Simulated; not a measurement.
# RuCuSb2, PBE with spin-orbit coupling: a self-consistent calculation at fixed positions

Program: an electronic-structure code (development build), plane waves with its own PAW datasets. The cell is a known structure type with other elements put in, at an estimated volume. It was generated, and needn't be a real material.

## Input

Lengths are in Å, energies in eV and positions fractional. Keys for the starting density, mixing and convergence are left out.

```yaml
crystal:
  lattice:
    - [4.135207, 0.0, 0.0]
    - [-2.067603, 3.581195, 0.0]
    - [0.0, 0.0, 5.245006]
  atoms:
    - { symbol: Ru, position: [0.0, 0.0, 0.0] }
    - { symbol: Cu, position: [0.0, 0.0, 0.5] }
    - { symbol: Sb, position: [0.33333, 0.66667, 0.2703] }
    - { symbol: Sb, position: [0.66667, 0.33333, 0.7297] }
kpoints:
  mp_grid: { grid: [5, 5, 4], shift: [0.0, 0.0, 0.5] }
magnetization:
  noncollinear: true
  spin_orbit: true
scf:
  occupations: { method: fermi_dirac, width: 0.086 }
hamiltonian:
  pseudopotentials: { kind: paw_fr }
  xc: pbe
basis:
  ecutwfc: 420
```

## Result

- Free energy: -25479.3269 eV per cell, -6369.8317 eV per atom (its zero depends on the PAW datasets)
- Energy extrapolated to zero smearing: -25479.2873 eV per cell
- Valence electrons: 65
- k-points at the start of the run: 14
- Spin: spinor wavefunctions, with every site's spin moment under 0.01 μB

Electrons near each atom are the smooth valence density's integral over a sphere (radii in Å: Ru 1.40, Cu 1.40, Sb 1.40). The spheres may overlap, only waves up to 11 Å⁻¹ are summed, and the values aren't ionic charges.

| Atom | Electrons |
|---|---|
| Ru 1 | 15.24 |
| Cu 2 | 18.84 |
| Sb 3 | 13.18 |
| Sb 4 | 13.18 |

Long-wave Fourier components of the smooth valence density, as its integral over the cell times exp(-iG·r), in electrons:

| h k l | d, Å | Re | Im |
|---|---|---|---|
| 0 0 1 | 5.245 | -6.85 | 0.00 |
| 0 1 0 | 3.581 | 16.7 | 0.00 |
| 1 0 0 | 3.581 | 16.7 | 0.00 |
| 1 -1 0 | 3.581 | 16.7 | 0.00 |
| 0 1 1 | 2.958 | 11.2 | 0.00 |
| 0 1 -1 | 2.958 | -18.8 | 0.00 |
| 1 0 1 | 2.958 | -18.8 | 0.00 |
| 1 0 -1 | 2.958 | 11.2 | 0.00 |
| 1 -1 1 | 2.958 | 11.2 | 0.00 |
| 1 -1 -1 | 2.958 | -18.8 | 0.00 |
| 0 0 2 | 2.623 | 6.82 | 0.00 |
| 0 1 2 | 2.116 | 21.4 | 0.00 |
| 0 1 -2 | 2.116 | 27.0 | 0.00 |
| 1 0 2 | 2.116 | 27.0 | 0.00 |

This state isn't known to be the ground state.
